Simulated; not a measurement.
# Ir6Mo2, r2SCAN +U: a self-consistent calculation at fixed positions

Program: an electronic-structure code (development build), plane waves with its own PAW datasets. The cell is a crystal's, with a point defect. It was generated, and needn't be a real material.

## Input

Lengths are in Å, energies in eV and positions fractional. Keys for the starting density, mixing and convergence are left out.

```yaml
crystal:
  lattice:
    - [2.747873, 4.785627, 0.009123]
    - [-2.812537, 4.82296, -0.017709]
    - [0.021443, -0.003962, 4.445613]
  atoms:
    - { symbol: Ir, position: [0.894129, 0.807078, 0.240644] }
    - { symbol: Ir, position: [0.172705, 0.698492, 0.774605] }
    - { symbol: Mo, position: [0.374185, 0.846947, 0.197339] }
    - { symbol: Ir, position: [0.106825, 0.20828, 0.782274] }
    - { symbol: Ir, position: [0.801541, 0.35254, 0.299628] }
    - { symbol: Ir, position: [0.671773, 0.179795, 0.74584] }
    - { symbol: Mo, position: [0.385271, 0.288933, 0.288579] }
    - { symbol: Ir, position: [0.756567, 0.664888, 0.735727] }
kpoints:
  mp_grid: { grid: [4, 4, 4], shift: [0.5, 0.5, 0.5] }
magnetization:
  spin_polarized: false
scf:
  occupations: { method: fermi_dirac }
  lower_state_search: "off"
hamiltonian:
  pseudopotentials: { kind: paw }
  xc: r2scan
  hubbard:
    projectors: all-electron-ortho-atomic
    sites:
      - { species: Ir, l: d, u_eff: 2.74 }
      - { species: Mo, l: d, u_eff: 3.28 }
basis:
  ecutwfc: 500
```

## Result

- Free energy: -81604.1037 eV per cell, -10200.5130 eV per atom (its zero depends on the PAW datasets)
- Energy extrapolated to zero smearing: -81604.0181 eV per cell
- Valence electrons: 130
- k-points at the start of the run: 32
- Spin: not polarised

Electrons near each atom are the smooth valence density's integral over a sphere (radii in Å: Ir 1.40, Mo 1.40). The spheres may overlap, only waves up to 11 Å⁻¹ are summed, and the values aren't ionic charges.

| Atom | Electrons |
|---|---|
| Ir 1 | 16.37 |
| Ir 2 | 16.41 |
| Mo 3 | 12.80 |
| Ir 4 | 16.47 |
| Ir 5 | 16.45 |
| Ir 6 | 16.39 |
| Mo 7 | 12.86 |
| Ir 8 | 16.57 |

Eigenvalues of the Hubbard occupation matrices (for one spin):

- Ir 1 5d: 0.73 0.79 0.81 0.83 0.84
- Ir 2 5d: 0.73 0.76 0.80 0.83 0.87
- Mo 3 4d: 0.41 0.46 0.53 0.55 0.61
- Ir 4 5d: 0.71 0.76 0.78 0.83 0.89
- Ir 5 5d: 0.75 0.78 0.81 0.82 0.84
- Ir 6 5d: 0.74 0.77 0.80 0.82 0.84
- Mo 7 4d: 0.38 0.46 0.52 0.54 0.66
- Ir 8 5d: 0.72 0.74 0.77 0.84 0.88

Long-wave Fourier components of the smooth valence density, as its integral over the cell times exp(-iG·r), in electrons:

| h k l | d, Å | Re | Im |
|---|---|---|---|
| 0 1 0 | 4.840 | -1.75 | -0.62 |
| 1 1 0 | 4.804 | 0.71 | 2.59 |
| 1 0 0 | 4.784 | 10.4 | 11.6 |
| 0 0 1 | 4.446 | 0.79 | 6.52 |
| 0 1 -1 | 3.289 | 3.59 | 8.10 |
| 1 0 1 | 3.269 | 2.87 | 1.08 |
| 1 1 -1 | 3.265 | 0.63 | -1.54 |
| 1 1 1 | 3.260 | -0.04 | -1.83 |
| 0 1 1 | 3.259 | 5.74 | 4.65 |
| 1 0 -1 | 3.245 | 0.34 | -15.8 |
| 1 2 0 | 2.791 | -5.84 | -1.76 |
| 1 -1 0 | 2.780 | -5.22 | -12.1 |
| 2 1 0 | 2.759 | -2.38 | -4.60 |
| 0 2 0 | 2.420 | -36.7 | -0.63 |

This state isn't known to be the ground state.
